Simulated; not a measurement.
# F6PdCs2, PBE: a self-consistent calculation at fixed positions

Program: an electronic-structure code (development build), plane waves with its own PAW datasets. The cell is strained, with displaced atoms. It was generated, and needn't be a real material.

## Input

Lengths are in Å, energies in eV and positions fractional. Keys for the starting density, mixing and convergence are left out.

```yaml
crystal:
  lattice:
    - [-0.019458, 4.333528, 4.431583]
    - [4.440485, -0.019991, 4.432116]
    - [4.446824, 4.3404, -0.02633]
  atoms:
    - { symbol: F, position: [0.785486, 0.202701, 0.244741] }
    - { symbol: F, position: [0.232879, 0.790229, 0.200031] }
    - { symbol: F, position: [0.178813, 0.804856, 0.767939] }
    - { symbol: F, position: [0.79295, 0.22826, 0.782849] }
    - { symbol: F, position: [0.197132, 0.193507, 0.821333] }
    - { symbol: F, position: [0.824546, 0.775702, 0.2021] }
    - { symbol: Pd, position: [0.026534, 0.989587, 0.98488] }
    - { symbol: Cs, position: [0.272668, 0.233533, 0.234555] }
    - { symbol: Cs, position: [0.720414, 0.784044, 0.747261] }
kpoints:
  mp_grid: { grid: [4, 4, 4], shift: [0.0, 0.5, 0.0] }
magnetization:
  spin_polarized: false
scf:
  occupations: { method: fermi_dirac }
  lower_state_search: "off"
hamiltonian:
  pseudopotentials: { kind: paw }
  xc: pbe
basis:
  ecutwfc: 420
```

## Result

- Free energy: -23165.1280 eV per cell, -2573.9031 eV per atom (its zero depends on the PAW datasets)
- Energy extrapolated to zero smearing: -23165.1280 eV per cell
- Valence electrons: 78
- k-points at the start of the run: 32
- Spin: not polarised

Electrons near each atom are the smooth valence density's integral over a sphere (radii in Å: F 0.96, Pd 1.40, Cs 1.40). The spheres may overlap, only waves up to 11 Å⁻¹ are summed, and the values aren't ionic charges.

| Atom | Electrons |
|---|---|
| F 1 | 6.63 |
| F 2 | 6.74 |
| F 3 | 6.74 |
| F 4 | 6.70 |
| F 5 | 6.90 |
| F 6 | 6.75 |
| Pd 7 | 19.17 |
| Cs 8 | 6.71 |
| Cs 9 | 6.71 |

Long-wave Fourier components of the smooth valence density, as its integral over the cell times exp(-iG·r), in electrons:

| h k l | d, Å | Re | Im |
|---|---|---|---|
| 0 0 1 | 5.112 | 24.3 | 1.12 |
| 0 1 0 | 5.103 | 26.6 | 0.92 |
| 1 0 0 | 5.101 | 24.5 | -2.42 |
| 1 1 1 | 5.072 | 22.1 | -0.51 |
| 0 1 1 | 4.453 | 17.2 | 3.23 |
| 1 1 0 | 4.445 | 18.7 | -1.99 |
| 1 0 1 | 4.347 | 17.0 | -2.40 |
| 1 0 -1 | 3.155 | 10.6 | -6.36 |
| 1 2 1 | 3.137 | 9.17 | -1.85 |
| 0 1 -1 | 3.117 | 9.99 | -1.28 |
| 1 -1 0 | 3.115 | 9.21 | -4.97 |
| 1 1 2 | 3.106 | 8.24 | 0.46 |
| 2 1 1 | 3.098 | 9.79 | 2.66 |
| 1 -1 -1 | 2.684 | 11.0 | -5.07 |

This state isn't known to be the ground state.
